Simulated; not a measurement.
# CaSi6, r2SCAN: a self-consistent calculation at fixed positions

Program: an electronic-structure code (development build), plane waves with its own PAW datasets. The cell is a known structure type with other elements put in, at an estimated volume, with no exact symmetry. It was generated, and needn't be a real material.

## Input

Lengths are in Å, energies in eV and positions fractional. Keys for the starting density, mixing and convergence are left out.

```yaml
crystal:
  lattice:
    - [5.00597209, 0.02070521, 0.03422027]
    - [0.02070521, 4.93830269, 0.04994651]
    - [0.03422027, 0.04994651, 4.96759459]
  atoms:
    - { symbol: Ca, position: [0.511662, 0.499219, 0.484163] }
    - { symbol: Si, position: [0.039066, 0.000424, 0.301159] }
    - { symbol: Si, position: [0.978545, 0.998759, 0.712079] }
    - { symbol: Si, position: [0.332074, 0.987251, 0.991119] }
    - { symbol: Si, position: [0.729612, 0.983167, 0.039575] }
    - { symbol: Si, position: [0.985246, 0.278928, 0.993886] }
    - { symbol: Si, position: [0.018758, 0.72215, 0.03125] }
kpoints:
  mp_grid: { grid: [4, 4, 4], shift: [0.5, 0.0, 0.0] }
magnetization:
  spin_polarized: false
scf:
  occupations: { method: fermi_dirac, width: 0.0869 }
  lower_state_search: "off"
hamiltonian:
  pseudopotentials: { kind: paw }
  xc: r2scan
basis:
  ecutwfc: 500
```

## Result

- Free energy: -5641.1379 eV per cell, -805.8768 eV per atom (its zero depends on the PAW datasets)
- Energy extrapolated to zero smearing: -5641.0919 eV per cell
- Valence electrons: 34
- k-points at the start of the run: 32
- Spin: not polarised

Electrons near each atom are the smooth valence density's integral over a sphere (radii in Å: Ca 1.40, Si 1.40). The spheres may overlap, only waves up to 11 Å⁻¹ are summed, and the values aren't ionic charges.

| Atom | Electrons |
|---|---|
| Ca 1 | 8.27 |
| Si 2 | 5.04 |
| Si 3 | 4.82 |
| Si 4 | 4.60 |
| Si 5 | 5.30 |
| Si 6 | 4.84 |
| Si 7 | 5.08 |

Long-wave Fourier components of the smooth valence density, as its integral over the cell times exp(-iG·r), in electrons:

| h k l | d, Å | Re | Im |
|---|---|---|---|
| 1 0 0 | 5.005 | 1.02 | 0.58 |
| 0 0 1 | 4.966 | 1.29 | -1.63 |
| 0 1 0 | 4.937 | 1.90 | 0.48 |
| 1 0 1 | 3.550 | 7.50 | 0.21 |
| 0 1 1 | 3.537 | 8.48 | 0.70 |
| 1 1 0 | 3.530 | 8.22 | -0.45 |
| 1 0 -1 | 3.502 | 7.65 | -0.65 |
| 1 -1 0 | 3.501 | 7.56 | -0.36 |
| 0 1 -1 | 3.467 | 7.51 | -0.06 |
| 1 1 1 | 2.910 | -6.36 | 0.00 |
| 1 -1 -1 | 2.868 | -6.35 | 1.15 |
| 1 -1 1 | 2.855 | -7.01 | 0.12 |
| 1 1 -1 | 2.845 | -6.40 | 0.95 |
| 2 0 0 | 2.503 | 6.33 | -0.47 |

This state isn't known to be the ground state.
